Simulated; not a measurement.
# F6TlCs3, PBE: a self-consistent calculation at fixed positions

Program: an electronic-structure code (development build), plane waves with its own PAW datasets. The cell is strained, with displaced atoms. It was generated, and needn't be a real material.

## Input

Lengths are in Å, energies in eV and positions fractional. Keys for the starting density, mixing and convergence are left out.

```yaml
crystal:
  lattice:
    - [0.021214, 6.83319, -0.00626]
    - [6.793646, 0.021214, -0.009204]
    - [3.413963, 3.431646, -4.858245]
  atoms:
    - { symbol: F, position: [0.999823, 0.291146, 0.003677] }
    - { symbol: F, position: [0.292891, 0.006381, 0.998191] }
    - { symbol: F, position: [0.003774, 0.70172, 0.000688] }
    - { symbol: F, position: [0.706048, 0.000401, 0.999771] }
    - { symbol: Tl, position: [0.999333, 0.002366, 0.992989] }
    - { symbol: F, position: [0.219686, 0.221097, 0.574461] }
    - { symbol: F, position: [0.791211, 0.788382, 0.42158] }
    - { symbol: Cs, position: [0.498722, 0.503789, 0.999734] }
    - { symbol: Cs, position: [0.748986, 0.251052, 0.503431] }
    - { symbol: Cs, position: [0.262284, 0.753048, 0.485382] }
kpoints:
  mp_grid: { grid: [3, 3, 4], shift: [0.0, 0.0, 0.0] }
magnetization:
  spin_polarized: false
scf:
  occupations: { method: fermi_dirac, width: 0.0614 }
  lower_state_search: "off"
hamiltonian:
  pseudopotentials: { kind: paw }
  xc: pbe
basis:
  ecutwfc: 420
```

## Result

- Free energy: -33311.9981 eV per cell, -3331.1998 eV per atom (its zero depends on the PAW datasets)
- Energy extrapolated to zero smearing: -33311.9981 eV per cell
- Valence electrons: 82
- k-points at the start of the run: 19
- Spin: not polarised

Electrons near each atom are the smooth valence density's integral over a sphere (radii in Å: F 0.96, Tl 1.40, Cs 1.40). The spheres may overlap, only waves up to 11 Å⁻¹ are summed, and the values aren't ionic charges.

| Atom | Electrons |
|---|---|
| F 1 | 6.74 |
| F 2 | 6.74 |
| F 3 | 6.74 |
| F 4 | 6.76 |
| Tl 5 | 11.95 |
| F 6 | 6.73 |
| F 7 | 6.72 |
| Cs 8 | 6.69 |
| Cs 9 | 6.71 |
| Cs 10 | 6.71 |

Long-wave Fourier components of the smooth valence density, as its integral over the cell times exp(-iG·r), in electrons:

| h k l | d, Å | Re | Im |
|---|---|---|---|
| 1 0 1 | 5.591 | 17.1 | -0.04 |
| 1 0 0 | 5.582 | 16.3 | -0.26 |
| 0 1 1 | 5.572 | 17.8 | 0.14 |
| 0 1 0 | 5.558 | 16.6 | -0.45 |
| 0 0 1 | 4.851 | 18.6 | -0.20 |
| 1 1 1 | 4.833 | 9.68 | -0.25 |
| 1 -1 0 | 4.803 | 9.94 | 0.59 |
| 1 1 2 | 3.429 | 2.26 | 1.17 |
| 1 1 0 | 3.418 | 1.86 | 0.21 |
| 2 0 1 | 3.417 | 32.7 | -1.01 |
| 1 -1 -1 | 3.414 | 2.08 | -0.32 |
| 1 -1 1 | 3.412 | 2.28 | 0.67 |
| 0 2 1 | 3.397 | 32.7 | -1.27 |
| 1 0 2 | 2.925 | 4.99 | 0.21 |

This state isn't known to be the ground state.
